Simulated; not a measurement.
# O6Li2I2, r2SCAN with spin-orbit coupling: a self-consistent calculation at fixed positions

Program: an electronic-structure code (development build), plane waves with its own PAW datasets. The cell is strained, with displaced atoms. It was generated, and needn't be a real material.

## Input

Lengths are in Å, energies in eV and positions fractional. Keys for the starting density, mixing and convergence are left out.

```yaml
crystal:
  lattice:
    - [5.38495, 0.009761, -0.04077]
    - [-2.684022, 4.685974, 0.003636]
    - [-0.038478, -0.018253, 5.073093]
  atoms:
    - { symbol: O, position: [0.346565, 0.07633, 0.934527] }
    - { symbol: O, position: [0.298674, 0.351742, 0.468332] }
    - { symbol: O, position: [0.941874, 0.271265, 0.918373] }
    - { symbol: O, position: [0.652742, 0.881616, 0.431393] }
    - { symbol: O, position: [0.760073, 0.675271, 0.954976] }
    - { symbol: O, position: [0.080877, 0.731898, 0.393303] }
    - { symbol: Li, position: [0.988851, 0.015885, 0.679845] }
    - { symbol: Li, position: [0.975057, 0.936893, 0.154931] }
    - { symbol: I, position: [0.32977, 0.645062, 0.251177] }
    - { symbol: I, position: [0.619389, 0.348611, 0.74687] }
kpoints:
  mp_grid: { grid: [4, 4, 4], shift: [0.0, 0.0, 0.0] }
magnetization:
  noncollinear: true
  spin_orbit: true
scf:
  occupations: { method: fermi_dirac, width: 0.0117 }
hamiltonian:
  pseudopotentials: { kind: paw_fr }
  xc: r2scan
basis:
  ecutwfc: 500
```

## Result

- Free energy: -18845.8509 eV per cell, -1884.5851 eV per atom (its zero depends on the PAW datasets)
- Energy extrapolated to zero smearing: -18845.8509 eV per cell
- Valence electrons: 76
- k-points at the start of the run: 36
- Spin: spinor wavefunctions, with every site's spin moment under 0.01 μB

Electrons near each atom are the smooth valence density's integral over a sphere (radii in Å: O 0.95, Li 1.40, I 1.40). The spheres may overlap, only waves up to 11 Å⁻¹ are summed, and the values aren't ionic charges.

| Atom | Electrons |
|---|---|
| O 1 | 5.80 |
| O 2 | 5.78 |
| O 3 | 5.59 |
| O 4 | 5.80 |
| O 5 | 5.78 |
| O 6 | 5.80 |
| Li 7 | 3.42 |
| Li 8 | 4.28 |
| I 9 | 15.98 |
| I 10 | 15.64 |

Long-wave Fourier components of the smooth valence density, as the integral over the cell of the density times exp(-iG·r), in electrons:

| h k l | d, Å | Re | Im |
|---|---|---|---|
| 0 0 1 | 5.073 | 0.45 | -0.17 |
| 0 1 0 | 4.691 | -9.27 | 2.00 |
| 1 0 0 | 4.677 | -8.70 | -2.34 |
| 1 -1 0 | 4.663 | 1.58 | -1.61 |
| 1 0 -1 | 3.467 | 21.1 | 7.78 |
| 0 1 -1 | 3.456 | -22.3 | -5.20 |
| 1 -1 -1 | 3.449 | -21.5 | -9.46 |
| 0 1 1 | 3.432 | 25.5 | -3.52 |
| 1 -1 1 | 3.417 | 19.1 | -2.62 |
| 1 0 1 | 3.410 | -15.1 | 2.82 |
| 1 1 0 | 2.708 | 9.48 | 4.57 |
| 1 -2 0 | 2.700 | 11.1 | 0.60 |
| 2 -1 0 | 2.692 | 7.99 | 6.21 |
| 0 0 2 | 2.536 | -3.46 | 13.6 |

This state isn't known to be the ground state.
